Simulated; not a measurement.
# Be5Te5, a composed functional: a self-consistent calculation at fixed positions

Program: an electronic-structure code (development build), plane waves with its own PAW datasets. The cell is a slab in vacuum. It was generated, and needn't be a real material.

## Input

Lengths are in Å, energies in eV and positions fractional. Keys for the starting density, mixing and convergence are left out.

```yaml
crystal:
  lattice:
    - [3.991166, 0.0, 0.0]
    - [1.998408, -3.456476, 0.0]
    - [0.0, 0.0, 27.961338]
  atoms:
    - { symbol: Be, position: [0.279344, 0.303644, 0.103515] }
    - { symbol: Be, position: [0.613099, 0.627833, 0.217372] }
    - { symbol: Be, position: [0.947439, 0.962391, 0.334636] }
    - { symbol: Be, position: [0.295002, 0.29149, 0.453448] }
    - { symbol: Be, position: [0.608016, 0.626998, 0.566645] }
    - { symbol: Te, position: [0.300609, 0.273999, 0.015932] }
    - { symbol: Te, position: [0.631211, 0.606986, 0.132314] }
    - { symbol: Te, position: [0.962887, 0.954911, 0.246393] }
    - { symbol: Te, position: [0.306269, 0.301354, 0.365292] }
    - { symbol: Te, position: [0.60946, 0.630521, 0.480739] }
kpoints:
  mp_grid: { grid: [5, 5, 1], shift: [0.0, 0.0, 0.0] }
magnetization:
  spin_polarized: false
scf:
  occupations: { method: cold, width: 0.0136 }
  lower_state_search: "off"
hamiltonian:
  pseudopotentials: { kind: paw }
  xc:
    exchange: { pbe: { weight: 1.0, kappa: 1.277, mu: 0.228 } }
    correlation: lda
basis:
  ecutwfc: 420
```

## Result

- Free energy: -35754.4167 eV per cell, -3575.4417 eV per atom (its zero depends on the PAW datasets)
- Energy extrapolated to zero smearing: -35754.4165 eV per cell
- Valence electrons: 90
- k-points at the start of the run: 13
- Spin: not polarised

Electrons near each atom are the smooth valence density's integral over a sphere (radii in Å: Be 1.31, Te 1.40). The spheres may overlap, only waves up to 11 Å⁻¹ are summed, and the values aren't ionic charges.

| Atom | Electrons |
|---|---|
| Be 1 | 1.94 |
| Be 2 | 1.98 |
| Be 3 | 1.89 |
| Be 4 | 1.93 |
| Be 5 | 1.24 |
| Te 6 | 13.95 |
| Te 7 | 14.35 |
| Te 8 | 14.34 |
| Te 9 | 14.34 |
| Te 10 | 14.36 |

Long-wave Fourier components of the smooth valence density, as its integral over the cell times exp(-iG·r), in electrons:

| h k l | d, Å | Re | Im |
|---|---|---|---|
| 0 0 1 | 27.961 | -2.10 | -47.6 |
| 0 0 2 | 13.981 | 12.1 | -1.39 |
| 0 0 3 | 9.320 | -1.78 | -12.3 |
| 0 0 4 | 6.990 | 11.3 | 0.54 |
| 0 0 5 | 5.592 | 1.06 | -3.75 |
| 0 0 6 | 4.660 | 13.9 | 0.15 |
| 0 0 7 | 3.994 | -1.72 | 4.18 |
| 0 0 8 | 3.495 | 42.1 | 7.21 |
| 1 1 0 | 3.458 | -7.56 | -4.75 |
| 0 1 0 | 3.457 | -11.0 | -3.44 |
| 1 0 0 | 3.455 | -12.7 | -3.32 |
| 1 1 1 | 3.432 | -2.27 | 1.22 |
| 1 1 -1 | 3.432 | -5.78 | 6.64 |
| 0 1 1 | 3.430 | 2.44 | -7.64 |

This state isn't known to be the ground state.
